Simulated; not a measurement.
# H12Cs4I4V, r2SCAN +U: a self-consistent calculation at fixed positions

Program: an electronic-structure code (development build), plane waves with its own PAW datasets. The cell is a crystal's, with a point defect. It was generated, and needn't be a real material.

## Input

Lengths are in Å, energies in eV and positions fractional. Keys for the starting density, mixing and convergence are left out.

```yaml
crystal:
  lattice:
    - [12.005019, 0.047391, -0.12506]
    - [0.027596, 6.762389, 0.112719]
    - [-2.941956, 0.130454, 8.819857]
  atoms:
    - { symbol: H, position: [0.455059, 0.252757, 0.634932] }
    - { symbol: H, position: [0.952336, 0.248901, 0.635555] }
    - { symbol: H, position: [0.046732, 0.745696, 0.360838] }
    - { symbol: H, position: [0.547765, 0.739028, 0.371518] }
    - { symbol: Cs, position: [0.085739, 0.740689, 0.771161] }
    - { symbol: Cs, position: [0.590478, 0.747477, 0.771307] }
    - { symbol: Cs, position: [0.402241, 0.255799, 0.22541] }
    - { symbol: Cs, position: [0.906619, 0.245379, 0.235336] }
    - { symbol: H, position: [0.342091, 0.45536, 0.81991] }
    - { symbol: H, position: [0.850015, 0.446408, 0.824845] }
    - { symbol: H, position: [0.153501, 0.951129, 0.169488] }
    - { symbol: H, position: [0.648083, 0.946885, 0.172407] }
    - { symbol: H, position: [0.149137, 0.537623, 0.175167] }
    - { symbol: H, position: [0.653511, 0.53602, 0.167895] }
    - { symbol: H, position: [0.350845, 0.053974, 0.827757] }
    - { symbol: H, position: [0.848796, 0.055012, 0.822737] }
    - { symbol: I, position: [0.383723, 0.24045, 0.777061] }
    - { symbol: I, position: [0.878955, 0.234395, 0.754061] }
    - { symbol: I, position: [0.122551, 0.736565, 0.239329] }
    - { symbol: I, position: [0.61824, 0.753579, 0.234975] }
    - { symbol: V, position: [0.721291, 0.018015, 0.445943] }
kpoints:
  mp_grid: { grid: [2, 3, 2], shift: [0.5, 0.0, 0.0] }
magnetization:
  spin_polarized: false
scf:
  occupations: { method: fermi_dirac }
  lower_state_search: "off"
hamiltonian:
  pseudopotentials: { kind: paw }
  xc: r2scan
  hubbard:
    projectors: all-electron-ortho-atomic
    sites: [{ species: V, l: d, u_eff: 3.88 }]
basis:
  ecutwfc: 500
```

## Result

- Free energy: -55933.0838 eV per cell, -2663.4802 eV per atom (its zero depends on the PAW datasets)
- Energy extrapolated to zero smearing: -55932.9001 eV per cell
- Valence electrons: 129
- k-points at the start of the run: 6
- Spin: not polarised

Electrons near each atom are the smooth valence density's integral over a sphere (radii in Å: H 0.66, Cs 1.40, I 1.40, V 1.40). The spheres may overlap, only waves up to 11 Å⁻¹ are summed, and the values aren't ionic charges.

| Atom | Electrons |
|---|---|
| H 1 | 0.66 |
| H 2 | 0.74 |
| H 3 | 0.70 |
| H 4 | 0.69 |
| Cs 5 | 6.66 |
| Cs 6 | 6.66 |
| Cs 7 | 6.67 |
| Cs 8 | 6.66 |
| H 9 | 0.72 |
| H 10 | 0.70 |
| H 11 | 0.70 |
| H 12 | 0.79 |
| H 13 | 0.75 |
| H 14 | 0.69 |
| H 15 | 0.84 |
| H 16 | 0.83 |
| I 17 | 15.51 |
| I 18 | 15.53 |
| I 19 | 15.42 |
| I 20 | 15.45 |
| V 21 | 11.72 |

Eigenvalues of the Hubbard occupation matrices (for one spin):

- V 21 3d: 0.01 0.01 0.05 0.85 0.97

Long-wave Fourier components of the smooth valence density, as its integral over the cell times exp(-iG·r), in electrons:

| h k l | d, Å | Re | Im |
|---|---|---|---|
| 1 0 0 | 11.347 | -2.66 | 12.5 |
| 0 0 1 | 8.785 | -1.18 | -4.12 |
| 1 0 -1 | 8.400 | -3.05 | -13.7 |
| 0 1 0 | 6.760 | 12.3 | -1.55 |
| 1 0 1 | 6.055 | 2.58 | -11.4 |
| 1 1 0 | 5.854 | -1.11 | 13.2 |
| 1 -1 0 | 5.761 | -4.04 | 12.6 |
| 2 0 -1 | 5.687 | 51.2 | -1.10 |
| 2 0 0 | 5.674 | 4.34 | -3.52 |
| 0 1 1 | 5.444 | 25.4 | -0.22 |
| 1 -1 -1 | 5.313 | -0.13 | -13.4 |
| 0 1 -1 | 5.274 | -45.9 | 1.76 |
| 1 1 -1 | 5.221 | -4.97 | -10.3 |
| 1 0 -2 | 4.638 | 1.97 | 10.6 |

This state isn't known to be the ground state.
